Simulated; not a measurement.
# Cd4I2As6, PBE: a self-consistent calculation at fixed positions

Program: an electronic-structure code (development build), plane waves with its own PAW datasets. The cell is a crystal's, with a point defect. It was generated, and needn't be a real material.

## Input

Lengths are in Å, energies in eV and positions fractional. Keys for the starting density, mixing and convergence are left out.

```yaml
crystal:
  lattice:
    - [4.241909, 4.817935, 0.010203]
    - [4.231688, -4.808947, -0.004484]
    - [1.470851, -0.010399, -7.831584]
  atoms:
    - { symbol: Cd, position: [0.636105, 0.863214, 0.980948] }
    - { symbol: I, position: [0.891573, 0.632327, 0.454488] }
    - { symbol: I, position: [0.146776, 0.885711, 0.993273] }
    - { symbol: Cd, position: [0.851503, 0.16094, 0.495991] }
    - { symbol: Cd, position: [0.60226, 0.350495, 0.922915] }
    - { symbol: Cd, position: [0.383889, 0.625866, 0.425906] }
    - { symbol: As, position: [0.178632, 0.076092, 0.6897] }
    - { symbol: As, position: [0.077367, 0.194173, 0.18107] }
    - { symbol: As, position: [0.006219, 0.450848, 0.996292] }
    - { symbol: As, position: [0.453915, 0.058762, 0.448116] }
    - { symbol: As, position: [0.45891, 0.294899, 0.240125] }
    - { symbol: As, position: [0.315239, 0.424066, 0.724508] }
kpoints:
  mp_grid: { grid: [3, 3, 3], shift: [0.5, 0.0, 0.5] }
magnetization:
  spin_polarized: false
scf:
  occupations: { method: fermi_dirac }
  lower_state_search: "off"
hamiltonian:
  pseudopotentials: { kind: paw }
  xc: pbe
basis:
  ecutwfc: 420
```

## Result

- Free energy: -77177.1932 eV per cell, -6431.4328 eV per atom (its zero depends on the PAW datasets)
- Energy extrapolated to zero smearing: -77177.1257 eV per cell
- Valence electrons: 204
- k-points at the start of the run: 14
- Spin: not polarised

Electrons near each atom are the smooth valence density's integral over a sphere (radii in Å: Cd 1.40, I 1.40, As 1.40). The spheres may overlap, only waves up to 11 Å⁻¹ are summed, and the values aren't ionic charges.

| Atom | Electrons |
|---|---|
| Cd 1 | 18.62 |
| I 2 | 15.08 |
| I 3 | 15.17 |
| Cd 4 | 18.71 |
| Cd 5 | 18.77 |
| Cd 6 | 18.71 |
| As 7 | 14.17 |
| As 8 | 14.24 |
| As 9 | 14.13 |
| As 10 | 14.42 |
| As 11 | 14.39 |
| As 12 | 14.11 |

Long-wave Fourier components of the smooth valence density, as its integral over the cell times exp(-iG·r), in electrons:

| h k l | d, Å | Re | Im |
|---|---|---|---|
| 0 0 1 | 7.832 | 0.31 | -5.68 |
| 1 0 0 | 6.307 | -8.57 | -14.1 |
| 0 1 0 | 6.290 | -0.29 | -29.6 |
| 0 1 1 | 5.281 | -1.74 | 0.94 |
| 1 0 1 | 5.279 | 7.36 | 6.84 |
| 1 -1 0 | 4.813 | 9.02 | -0.14 |
| 1 0 -1 | 4.613 | -1.20 | 3.90 |
| 0 1 -1 | 4.598 | -0.44 | 1.58 |
| 1 1 0 | 4.165 | 5.01 | -0.33 |
| 1 -1 -1 | 4.106 | 0.06 | -19.4 |
| 1 -1 1 | 4.095 | 7.65 | -5.99 |
| 1 1 1 | 3.994 | -9.83 | 1.32 |
| 0 0 2 | 3.916 | 53.6 | 23.1 |
| 0 1 2 | 3.557 | -8.85 | 15.1 |

This state isn't known to be the ground state.
